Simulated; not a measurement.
# Pd3Dy, PBE: a self-consistent calculation at fixed positions

Program: an electronic-structure code (development build), plane waves with its own PAW datasets. The cell is a known structure type with other elements put in, then strained and with its atoms displaced. It was generated, and needn't be a real material.

## Input

Lengths are in Å, energies in eV and positions fractional. Keys for the starting density, mixing and convergence are left out.

```yaml
crystal:
  lattice:
    - [4.075131, 0.01343, 0.011765]
    - [0.01343, 4.078568, 0.013275]
    - [0.011765, 0.013275, 4.099364]
  atoms:
    - { symbol: Pd, position: [0.012291, 0.512077, 0.518644] }
    - { symbol: Pd, position: [0.509295, 0.045724, 0.501419] }
    - { symbol: Pd, position: [0.458098, 0.492987, 0.991558] }
    - { symbol: Dy, position: [0.019576, 0.99717, 0.988571] }
kpoints:
  mp_grid: { grid: [5, 5, 5], shift: [0.0, 0.5, 0.5] }
magnetization:
  spin_polarized: false
scf:
  occupations: { method: fermi_dirac }
  lower_state_search: "off"
hamiltonian:
  pseudopotentials: { kind: paw }
  xc: pbe
basis:
  ecutwfc: 420
```

## Result

- Free energy: -31522.8248 eV per cell, -7880.7062 eV per atom (its zero depends on the PAW datasets)
- Energy extrapolated to zero smearing: -31522.4035 eV per cell
- Valence electrons: 74
- k-points at the start of the run: 63
- Spin: not polarised

Electrons near each atom are the smooth valence density's integral over a sphere (radii in Å: Pd 1.40, Dy 1.40). The spheres may overlap, only waves up to 11 Å⁻¹ are summed, and the values aren't ionic charges.

| Atom | Electrons |
|---|---|
| Pd 1 | 17.37 |
| Pd 2 | 17.35 |
| Pd 3 | 17.40 |
| Dy 4 | 18.12 |

Long-wave Fourier components of the smooth valence density, as its integral over the cell times exp(-iG·r), in electrons:

| h k l | d, Å | Re | Im |
|---|---|---|---|
| 0 0 1 | 4.099 | 1.08 | 3.63 |
| 0 1 0 | 4.078 | 0.52 | -3.27 |
| 1 0 0 | 4.075 | 1.41 | -5.82 |
| 0 1 1 | 2.901 | 1.28 | 1.13 |
| 1 0 1 | 2.898 | 1.74 | -2.74 |
| 1 1 0 | 2.892 | 1.20 | 7.69 |
| 0 1 -1 | 2.882 | 1.40 | 2.99 |
| 1 0 -1 | 2.882 | 1.02 | -5.78 |
| 1 -1 0 | 2.873 | 0.90 | -1.81 |
| 1 1 1 | 2.373 | 36.7 | -2.77 |
| 1 1 -1 | 2.354 | 36.9 | -2.85 |
| 1 -1 -1 | 2.353 | 37.2 | 2.59 |
| 1 -1 1 | 2.352 | 37.2 | 2.68 |
| 0 0 2 | 2.050 | 31.6 | 0.16 |

This state isn't known to be the ground state.
